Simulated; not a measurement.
# Cu3SbSe4, PBE: a self-consistent calculation at fixed positions

Program: an electronic-structure code (development build), plane waves with its own PAW datasets. The cell matches entry 8104120 of the Crystallography Open Database, at 0.982 times its volume per atom.

## Input

Lengths are in Å, energies in eV and positions fractional. Keys for the starting density, mixing and convergence are left out.

```yaml
crystal:
  lattice:
    - [0.0, 5.627066, 0.0]
    - [5.627066, 0.0, 0.0]
    - [2.813533, 2.813533, -5.606291]
  atoms:
    - { symbol: Cu, position: [0.5, 0.5, 0.0] }
    - { symbol: Sb, position: [0.0, 0.0, 0.0] }
    - { symbol: Se, position: [0.61081, 0.61081, 0.26258] }
    - { symbol: Se, position: [0.38919, 0.87339, 0.73742] }
    - { symbol: Se, position: [0.12661, 0.12661, 0.26258] }
    - { symbol: Se, position: [0.87339, 0.38919, 0.73742] }
    - { symbol: Cu, position: [0.75, 0.25, 0.5] }
    - { symbol: Cu, position: [0.25, 0.75, 0.5] }
kpoints:
  mp_grid: { grid: [4, 4, 3], shift: [0.5, 0.5, 0.0] }
magnetization:
  spin_polarized: false
scf:
  occupations: { method: fermi_dirac }
  lower_state_search: "off"
hamiltonian:
  pseudopotentials: { kind: paw }
  xc: pbe
basis:
  ecutwfc: 420
```

## Result

- Free energy: -48237.5565 eV per cell, -6029.6946 eV per atom (its zero depends on the PAW datasets)
- Energy extrapolated to zero smearing: -48237.5257 eV per cell
- Valence electrons: 136
- k-points at the start of the run: 16
- Spin: not polarised

Electrons near each atom are the smooth valence density's integral over a sphere (radii in Å: Cu 1.40, Sb 1.40, Se 1.40). The spheres may overlap, only waves up to 11 Å⁻¹ are summed, and the values aren't ionic charges.

| Atom | Electrons |
|---|---|
| Cu 1 | 18.57 |
| Sb 2 | 13.17 |
| Se 3 | 15.15 |
| Se 4 | 15.15 |
| Se 5 | 15.15 |
| Se 6 | 15.15 |
| Cu 7 | 18.63 |
| Cu 8 | 18.63 |

Long-wave Fourier components of the smooth valence density, as its integral over the cell times exp(-iG·r), in electrons:

| h k l | d, Å | Re | Im |
|---|---|---|---|
| 0 0 1 | 5.606 | -9.46 | 0.00 |
| 0 1 0 | 5.029 | -7.03 | 0.00 |
| 0 1 1 | 5.029 | -7.03 | 0.00 |
| 1 0 0 | 5.029 | -7.03 | 0.00 |
| 1 0 1 | 5.029 | -7.03 | 0.00 |
| 1 1 1 | 3.979 | -5.48 | 0.00 |
| 1 -1 0 | 3.979 | -5.49 | 0.00 |
| 1 1 0 | 3.245 | 54.5 | -45.4 |
| 1 1 2 | 3.245 | 54.5 | 45.4 |
| 1 -1 1 | 3.245 | 54.5 | -45.4 |
| 1 -1 -1 | 3.245 | 54.5 | 45.4 |
| 0 1 2 | 3.113 | -4.12 | 0.00 |
| 0 1 -1 | 3.113 | -4.11 | 0.00 |
| 1 0 2 | 3.113 | -4.12 | 0.00 |

This state isn't known to be the ground state.
